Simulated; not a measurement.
# Er4Ni4, r2SCAN +U: a self-consistent calculation at fixed positions

Program: an electronic-structure code (development build), plane waves with its own PAW datasets. The cell matches entry 1524409 of the Crystallography Open Database, at 1.023 times its volume per atom.

## Input

Lengths are in Å, energies in eV and positions fractional. Keys for the starting density, mixing and convergence are left out.

```yaml
crystal:
  lattice:
    - [7.04285527, 0.0, 0.0]
    - [0.0, 4.15115361, 0.0]
    - [0.0, 0.0, 5.45090801]
  atoms:
    - { symbol: Er, position: [0.181, 0.25, 0.128] }
    - { symbol: Er, position: [0.319, 0.75, 0.628] }
    - { symbol: Er, position: [0.681, 0.25, 0.372] }
    - { symbol: Er, position: [0.819, 0.75, 0.872] }
    - { symbol: Ni, position: [0.037, 0.25, 0.615] }
    - { symbol: Ni, position: [0.463, 0.75, 0.115] }
    - { symbol: Ni, position: [0.537, 0.25, 0.885] }
    - { symbol: Ni, position: [0.963, 0.75, 0.385] }
kpoints:
  mp_grid: { grid: [3, 4, 4], shift: [0.0, 0.0, 0.0] }
magnetization:
  spin_polarized: true
scf:
  occupations: { method: fermi_dirac }
hamiltonian:
  pseudopotentials: { kind: paw }
  xc: r2scan
  hubbard:
    projectors: all-electron-ortho-atomic
    sites:
      - { species: Er, l: f, u_eff: 6.96 }
      - { species: Ni, l: d, u_eff: 5.21 }
basis:
  ecutwfc: 500
```

## Result

- Free energy: -71773.2480 eV per cell, -8971.6560 eV per atom (its zero depends on the PAW datasets)
- Energy extrapolated to zero smearing: -71773.1493 eV per cell
- Valence electrons: 160
- k-points at the start of the run: 26 (the crystal's symmetry wasn't imposed)
- Spin: collinear
- Total spin moment of the cell: about 10.0 μB

Electrons near each atom are the smooth valence density's integral over a sphere (radii in Å: Er 1.40, Ni 1.38). The spheres may overlap, only waves up to 11 Å⁻¹ are summed, and the values aren't ionic charges. The spin moments are the program's own, from other spheres that don't overlap.

| Atom | Electrons | Spin moment, μB |
|---|---|---|
| Er 1 | 19.81 | 3.16 |
| Er 2 | 19.81 | 3.16 |
| Er 3 | 19.81 | 3.16 |
| Er 4 | 19.81 | 3.16 |
| Ni 5 | 17.65 | -0.95 |
| Ni 6 | 17.65 | -0.95 |
| Ni 7 | 17.65 | -0.95 |
| Ni 8 | 17.65 | -0.95 |

Long-wave Fourier components of the smooth valence density, as its integral over the cell times exp(-iG·r), in electrons:

| h k l | d, Å | Re | Im |
|---|---|---|---|
| 1 0 1 | 4.311 | -25.3 | 0.00 |
| 1 0 -1 | 4.311 | -25.3 | 0.00 |
| 2 0 0 | 3.521 | 11.4 | 0.00 |
| 0 1 1 | 3.303 | -6.08 | 0.00 |
| 0 1 -1 | 3.303 | 6.08 | 0.00 |
| 1 1 1 | 2.990 | -26.5 | 0.00 |
| 1 1 -1 | 2.990 | -26.5 | 0.00 |
| 1 -1 1 | 2.990 | 26.5 | 0.00 |
| 1 -1 -1 | 2.990 | 26.5 | 0.00 |
| 2 0 1 | 2.958 | -15.1 | 0.00 |
| 2 0 -1 | 2.958 | 15.1 | 0.00 |
| 0 0 2 | 2.725 | 4.30 | 0.00 |
| 2 1 0 | 2.685 | -63.4 | 0.00 |
| 2 -1 0 | 2.685 | 63.4 | 0.00 |

A later search on this cell and these settings reached a lower state, so the state above isn't the ground state. An open f shell has many self-consistent states, and a run often ends in a higher one.
